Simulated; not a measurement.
# GeEuAs2O8, a composed functional: a self-consistent calculation at fixed positions

Program: an electronic-structure code (development build), plane waves with its own PAW datasets. The cell is a known structure type with other elements put in, at an estimated volume. It was generated, and needn't be a real material.

## Input

Lengths are in Å, energies in eV and positions fractional. Keys for the starting density, mixing and convergence are left out.

```yaml
crystal:
  lattice:
    - [4.01962583, 2.59090787, 0.0]
    - [4.01962583, -2.59090787, 0.0]
    - [0.53261603, 0.0, -7.49638859]
  atoms:
    - { symbol: Ge, position: [0.0, 0.0, 0.0] }
    - { symbol: Eu, position: [0.0, 0.0, 0.5] }
    - { symbol: As, position: [0.3665, 0.3665, 0.794] }
    - { symbol: As, position: [0.6335, 0.6335, 0.206] }
    - { symbol: O, position: [0.232, 0.232, 0.9533] }
    - { symbol: O, position: [0.768, 0.768, 0.0467] }
    - { symbol: O, position: [0.3095, 0.3095, 0.6023] }
    - { symbol: O, position: [0.6905, 0.6905, 0.3977] }
    - { symbol: O, position: [0.7283, 0.2341, 0.8132] }
    - { symbol: O, position: [0.7659, 0.2717, 0.1868] }
    - { symbol: O, position: [0.2717, 0.7659, 0.1868] }
    - { symbol: O, position: [0.2341, 0.7283, 0.8132] }
kpoints:
  mp_grid: { grid: [4, 4, 3], shift: [0.5, 0.5, 0.0] }
magnetization:
  spin_polarized: false
scf:
  occupations: { method: fermi_dirac }
  lower_state_search: "off"
hamiltonian:
  pseudopotentials: { kind: paw }
  xc:
    exchange: { pbe: { weight: 1.0, kappa: 0.878, mu: 0.2011 } }
    correlation: pbesol
basis:
  ecutwfc: 420
```

## Result

- Free energy: -27289.7280 eV per cell, -2274.1440 eV per atom (its zero depends on the PAW datasets)
- Energy extrapolated to zero smearing: -27289.3312 eV per cell
- Valence electrons: 109
- k-points at the start of the run: 16
- Spin: not polarised

Electrons near each atom are the smooth valence density's integral over a sphere (radii in Å: Ge 1.40, Eu 1.40, As 1.40, O 0.95). The spheres may overlap, only waves up to 11 Å⁻¹ are summed, and the values aren't ionic charges.

| Atom | Electrons |
|---|---|
| Ge 1 | 14.14 |
| Eu 2 | 14.64 |
| As 3 | 18.91 |
| As 4 | 18.91 |
| O 5 | 6.03 |
| O 6 | 6.03 |
| O 7 | 5.96 |
| O 8 | 5.96 |
| O 9 | 5.97 |
| O 10 | 5.97 |
| O 11 | 5.97 |
| O 12 | 5.97 |

Long-wave Fourier components of the smooth valence density, as its integral over the cell times exp(-iG·r), in electrons:

| h k l | d, Å | Re | Im |
|---|---|---|---|
| 0 0 1 | 7.496 | 15.9 | 0.00 |
| 0 1 0 | 4.352 | 4.75 | 0.00 |
| 1 0 0 | 4.352 | 4.75 | 0.00 |
| 1 1 0 | 4.010 | 22.6 | 0.00 |
| 0 1 1 | 3.828 | 23.5 | 0.00 |
| 1 0 1 | 3.828 | 23.5 | 0.00 |
| 0 0 2 | 3.748 | 0.30 | 0.00 |
| 0 1 -1 | 3.703 | -25.3 | 0.00 |
| 1 0 -1 | 3.703 | -25.3 | 0.00 |
| 1 1 1 | 3.645 | -26.0 | 0.00 |
| 1 1 -1 | 3.436 | 30.3 | 0.00 |
| 0 1 2 | 2.896 | 34.1 | 0.00 |
| 1 0 2 | 2.896 | 34.1 | 0.00 |
| 1 1 2 | 2.840 | -6.70 | 0.00 |

This state isn't known to be the ground state.
